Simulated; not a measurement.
# BaSm2NiO5, PBE: a self-consistent calculation at fixed positions

Program: an electronic-structure code (development build), plane waves with its own PAW datasets. The cell matches entry 2002377 of the Crystallography Open Database, at 1.031 times its volume per atom.

## Input

Lengths are in Å, energies in eV and positions fractional. Keys for the starting density, mixing and convergence are left out.

```yaml
crystal:
  lattice:
    - [0.0, 5.935402, 0.0]
    - [3.845332, 0.0, 0.0]
    - [1.922666, 2.967701, -5.839425]
  atoms:
    - { symbol: Ba, position: [0.0, 0.0, 0.0] }
    - { symbol: Sm, position: [0.7025, 0.2025, 0.595] }
    - { symbol: Sm, position: [0.2975, 0.7975, 0.405] }
    - { symbol: Ni, position: [0.5, 0.5, 0.0] }
    - { symbol: O, position: [0.115, 0.354, 0.292] }
    - { symbol: O, position: [0.593, 0.354, 0.292] }
    - { symbol: O, position: [0.885, 0.646, 0.708] }
    - { symbol: O, position: [0.407, 0.646, 0.708] }
    - { symbol: O, position: [0.5, 0.0, 0.0] }
kpoints:
  mp_grid: { grid: [4, 5, 3], shift: [0.0, 0.0, 0.0] }
magnetization:
  spin_polarized: false
scf:
  occupations: { method: fermi_dirac }
  lower_state_search: "off"
hamiltonian:
  pseudopotentials: { kind: paw }
  xc: pbe
basis:
  ecutwfc: 420
```

## Result

- Free energy: -31116.8357 eV per cell, -3457.4262 eV per atom (its zero depends on the PAW datasets)
- Energy extrapolated to zero smearing: -31116.0825 eV per cell
- Valence electrons: 90
- k-points at the start of the run: 31
- Spin: not polarised

Electrons near each atom are the smooth valence density's integral over a sphere (radii in Å: Ba 1.40, Sm 1.40, Ni 1.38, O 0.95). The spheres may overlap, only waves up to 11 Å⁻¹ are summed, and the values aren't ionic charges.

| Atom | Electrons |
|---|---|
| Ba 1 | 7.34 |
| Sm 2 | 13.77 |
| Sm 3 | 13.77 |
| Ni 4 | 17.85 |
| O 5 | 5.60 |
| O 6 | 5.60 |
| O 7 | 5.60 |
| O 8 | 5.60 |
| O 9 | 5.71 |

Long-wave Fourier components of the smooth valence density, as its integral over the cell times exp(-iG·r), in electrons:

| h k l | d, Å | Re | Im |
|---|---|---|---|
| 0 0 1 | 5.839 | 1.69 | 0.00 |
| 1 0 0 | 5.291 | -23.4 | 0.00 |
| 1 0 1 | 5.291 | -23.4 | 0.00 |
| 0 1 0 | 3.652 | -11.3 | 0.00 |
| 0 1 1 | 3.652 | -11.3 | 0.00 |
| 1 0 2 | 3.255 | 1.03 | 0.00 |
| 1 0 -1 | 3.255 | 1.03 | 0.00 |
| 1 1 1 | 3.227 | -4.22 | 0.00 |
| 1 -1 0 | 3.227 | -4.22 | 0.00 |
| 2 0 1 | 2.968 | 20.5 | 0.00 |
| 0 0 2 | 2.920 | 11.9 | 0.00 |
| 1 1 0 | 2.825 | 25.1 | 0.00 |
| 1 1 2 | 2.825 | 25.1 | 0.00 |
| 1 -1 1 | 2.825 | 25.1 | 0.00 |

This state isn't known to be the ground state.
